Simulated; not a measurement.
# Ce3GaCl3, LDA: a self-consistent calculation at fixed positions

Program: an electronic-structure code (development build), plane waves with its own PAW datasets. The cell is a known structure type with other elements put in, then strained and with its atoms displaced. It was generated, and needn't be a real material.

## Input

Lengths are in Å, energies in eV and positions fractional. Keys for the starting density, mixing and convergence are left out.

```yaml
crystal:
  lattice:
    - [6.020459, -0.052208, 0.009673]
    - [-0.052208, 5.945484, 0.003171]
    - [0.009673, 0.003171, 5.588257]
  atoms:
    - { symbol: Ce, position: [0.475027, 0.503448, 0.009389] }
    - { symbol: Ce, position: [0.009217, 0.50957, 0.52511] }
    - { symbol: Ce, position: [0.488901, 0.011346, 0.505476] }
    - { symbol: Ga, position: [0.498697, 0.500018, 0.491464] }
    - { symbol: Cl, position: [0.503255, 0.018347, 0.006422] }
    - { symbol: Cl, position: [0.978925, 0.505478, 0.999845] }
    - { symbol: Cl, position: [0.996836, 0.98068, 0.502073] }
kpoints:
  mp_grid: { grid: [3, 3, 3], shift: [0.5, 0.0, 0.5] }
magnetization:
  spin_polarized: false
scf:
  occupations: { method: fermi_dirac, width: 0.0502 }
  lower_state_search: "off"
hamiltonian:
  pseudopotentials: { kind: paw }
  xc: lda
total_charge: 2
basis:
  ecutwfc: 420
```

## Result

- Free energy: -26058.1861 eV per cell, -3722.5980 eV per atom (its zero depends on the PAW datasets)
- Energy extrapolated to zero smearing: -26058.0299 eV per cell
- Valence electrons: 68
- k-points at the start of the run: 14
- Spin: not polarised

Electrons near each atom are the smooth valence density's integral over a sphere (radii in Å: Ce 1.40, Ga 1.40, Cl 1.28). The spheres may overlap, only waves up to 11 Å⁻¹ are summed, and the values aren't ionic charges.

| Atom | Electrons |
|---|---|
| Ce 1 | 9.20 |
| Ce 2 | 9.16 |
| Ce 3 | 9.15 |
| Ga 4 | 12.25 |
| Cl 5 | 6.17 |
| Cl 6 | 6.17 |
| Cl 7 | 6.12 |

Long-wave Fourier components of the smooth valence density, as its integral over the cell times exp(-iG·r), in electrons:

| h k l | d, Å | Re | Im |
|---|---|---|---|
| 1 0 0 | 6.020 | -14.9 | -1.66 |
| 0 1 0 | 5.945 | -14.9 | 0.33 |
| 0 0 1 | 5.588 | -14.4 | 0.36 |
| 1 -1 0 | 4.267 | -1.04 | -1.49 |
| 1 1 0 | 4.193 | -0.94 | 2.82 |
| 1 0 1 | 4.102 | -0.70 | 2.67 |
| 1 0 -1 | 4.089 | -0.70 | -1.50 |
| 0 1 1 | 4.074 | -0.93 | -0.79 |
| 0 1 -1 | 4.069 | -0.78 | -0.77 |
| 1 -1 1 | 3.394 | -5.50 | -0.67 |
| 1 -1 -1 | 3.389 | -5.68 | 2.76 |
| 1 1 1 | 3.359 | -5.60 | -2.12 |
| 1 1 -1 | 3.349 | -5.52 | 1.26 |
| 2 0 0 | 3.010 | 33.1 | 2.68 |

This state isn't known to be the ground state.
